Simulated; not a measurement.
# Ru2SrSb2, a composed functional: a self-consistent calculation at fixed positions

Program: an electronic-structure code (development build), plane waves with its own PAW datasets. The cell is a known structure type with other elements put in, then strained and with its atoms displaced. It was generated, and needn't be a real material.

## Input

Lengths are in Å, energies in eV and positions fractional. Keys for the starting density, mixing and convergence are left out.

```yaml
crystal:
  lattice:
    - [-0.089166, 4.467882, 0.09024]
    - [4.372123, -0.089166, -0.018399]
    - [2.163705, 2.080345, -5.430178]
  atoms:
    - { symbol: Ru, position: [0.714151, 0.274164, 0.53246] }
    - { symbol: Ru, position: [0.282243, 0.734764, 0.469822] }
    - { symbol: Sr, position: [0.020127, 0.977694, 0.978882] }
    - { symbol: Sb, position: [0.33407, 0.33309, 0.288654] }
    - { symbol: Sb, position: [0.607177, 0.607585, 0.752273] }
kpoints:
  mp_grid: { grid: [4, 5, 4], shift: [0.5, 0.0, 0.5] }
magnetization:
  spin_polarized: false
scf:
  occupations: { method: fermi_dirac, width: 0.1362 }
  lower_state_search: "off"
hamiltonian:
  pseudopotentials: { kind: paw }
  xc: { exchange: { rpw86: 0.14, slater: 0.86 }, correlation: lda }
basis:
  ecutwfc: 420
```

## Result

- Free energy: -27789.7644 eV per cell, -5557.9529 eV per atom (its zero depends on the PAW datasets)
- Energy extrapolated to zero smearing: -27789.6821 eV per cell
- Valence electrons: 72
- k-points at the start of the run: 40
- Spin: not polarised

Electrons near each atom are the smooth valence density's integral over a sphere (radii in Å: Ru 1.40, Sr 1.40, Sb 1.40). The spheres may overlap, only waves up to 11 Å⁻¹ are summed, and the values aren't ionic charges.

| Atom | Electrons |
|---|---|
| Ru 1 | 15.45 |
| Ru 2 | 15.45 |
| Sr 3 | 8.09 |
| Sb 4 | 13.63 |
| Sb 5 | 13.60 |

Long-wave Fourier components of the smooth valence density, as its integral over the cell times exp(-iG·r), in electrons:

| h k l | d, Å | Re | Im |
|---|---|---|---|
| 0 0 1 | 5.463 | -22.2 | 1.56 |
| 1 0 0 | 4.190 | -13.2 | -3.53 |
| 1 0 1 | 4.075 | -8.18 | -0.80 |
| 0 1 1 | 4.067 | -1.15 | 0.56 |
| 0 1 0 | 4.047 | -10.8 | -1.65 |
| 1 -1 0 | 3.187 | 4.11 | -2.12 |
| 1 1 1 | 3.061 | 2.53 | 5.53 |
| 1 0 -1 | 2.878 | 25.2 | 3.38 |
| 0 1 2 | 2.807 | 8.33 | 1.12 |
| 1 -1 -1 | 2.794 | 17.6 | -1.12 |
| 0 1 -1 | 2.788 | 16.0 | 4.36 |
| 1 0 2 | 2.768 | 20.6 | -0.41 |
| 0 0 2 | 2.731 | 4.54 | 4.93 |
| 1 -1 1 | 2.713 | 19.5 | 0.28 |

This state isn't known to be the ground state.
